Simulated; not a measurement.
# N4C4Na4S4, r2SCAN: a self-consistent calculation at fixed positions

Program: an electronic-structure code (development build), plane waves with its own PAW datasets. The cell is strained, with displaced atoms. It was generated, and needn't be a real material.

## Input

Lengths are in Å, energies in eV and positions fractional. Keys for the starting density, mixing and convergence are left out.

```yaml
crystal:
  lattice:
    - [3.985342, 0.024148, 0.020022]
    - [0.03352, 5.688543, -0.084745]
    - [0.065875, -0.200871, 13.618813]
  atoms:
    - { symbol: "N", position: [0.244261, 0.710122, 0.065797] }
    - { symbol: "N", position: [0.264721, 0.790524, 0.562012] }
    - { symbol: "N", position: [0.755386, 0.287565, 0.939048] }
    - { symbol: "N", position: [0.73535, 0.208304, 0.436487] }
    - { symbol: C, position: [0.251058, 0.880306, 0.119473] }
    - { symbol: C, position: [0.235706, 0.617971, 0.614689] }
    - { symbol: C, position: [0.746397, 0.115563, 0.888453] }
    - { symbol: C, position: [0.751207, 0.378208, 0.387719] }
    - { symbol: Na, position: [0.260233, 0.934568, 0.393118] }
    - { symbol: Na, position: [0.246941, 0.565642, 0.891282] }
    - { symbol: Na, position: [0.751983, 0.077421, 0.60473] }
    - { symbol: Na, position: [0.751763, 0.438532, 0.108957] }
    - { symbol: S, position: [0.24415, 0.133666, 0.185231] }
    - { symbol: S, position: [0.25321, 0.378434, 0.683186] }
    - { symbol: S, position: [0.718661, 0.874127, 0.81549] }
    - { symbol: S, position: [0.746239, 0.62141, 0.31476] }
kpoints:
  mp_grid: { grid: [5, 3, 2], shift: [0.0, 0.5, 0.5] }
magnetization:
  spin_polarized: false
scf:
  occupations: { method: fermi_dirac }
  lower_state_search: "off"
hamiltonian:
  pseudopotentials: { kind: paw }
  xc: r2scan
basis:
  ecutwfc: 500
```

## Result

- Free energy: -12130.1782 eV per cell, -758.1361 eV per atom (its zero depends on the PAW datasets)
- Energy extrapolated to zero smearing: -12130.1782 eV per cell
- Valence electrons: 96
- k-points at the start of the run: 15
- Spin: not polarised

Electrons near each atom are the smooth valence density's integral over a sphere (radii in Å: N 1.02, C 1.06, Na 1.40, S 1.32). The spheres may overlap, only waves up to 11 Å⁻¹ are summed, and the values aren't ionic charges.

| Atom | Electrons |
|---|---|
| N 1 | 5.28 |
| N 2 | 5.17 |
| N 3 | 5.31 |
| N 4 | 5.29 |
| C 5 | 4.69 |
| C 6 | 4.53 |
| C 7 | 4.74 |
| C 8 | 4.63 |
| Na 9 | 8.25 |
| Na 10 | 8.23 |
| Na 11 | 8.25 |
| Na 12 | 8.26 |
| S 13 | 5.61 |
| S 14 | 5.61 |
| S 15 | 5.61 |
| S 16 | 5.52 |

Long-wave Fourier components of the smooth valence density, as the integral over the cell of the density times exp(-iG·r), in electrons:

| h k l | d, Å | Re | Im |
|---|---|---|---|
| 0 0 1 | 13.614 | -0.32 | -0.43 |
| 0 0 2 | 6.807 | 8.34 | -0.21 |
| 0 1 0 | 5.686 | -0.48 | -0.49 |
| 0 1 -1 | 5.303 | -14.2 | 0.59 |
| 0 1 1 | 5.192 | -14.2 | 0.44 |
| 0 0 3 | 4.538 | -1.03 | 0.34 |
| 0 1 -2 | 4.429 | 1.81 | -1.23 |
| 0 1 2 | 4.301 | -0.62 | 0.27 |
| 1 0 0 | 3.985 | -1.19 | -0.04 |
| 1 0 1 | 3.835 | 1.15 | -0.17 |
| 1 0 -1 | 3.814 | 0.85 | 0.31 |
| 0 1 -3 | 3.599 | -4.23 | -0.80 |
| 0 1 3 | 3.497 | -2.22 | -0.61 |
| 1 0 2 | 3.454 | -2.50 | -0.67 |

This state isn't known to be the ground state.
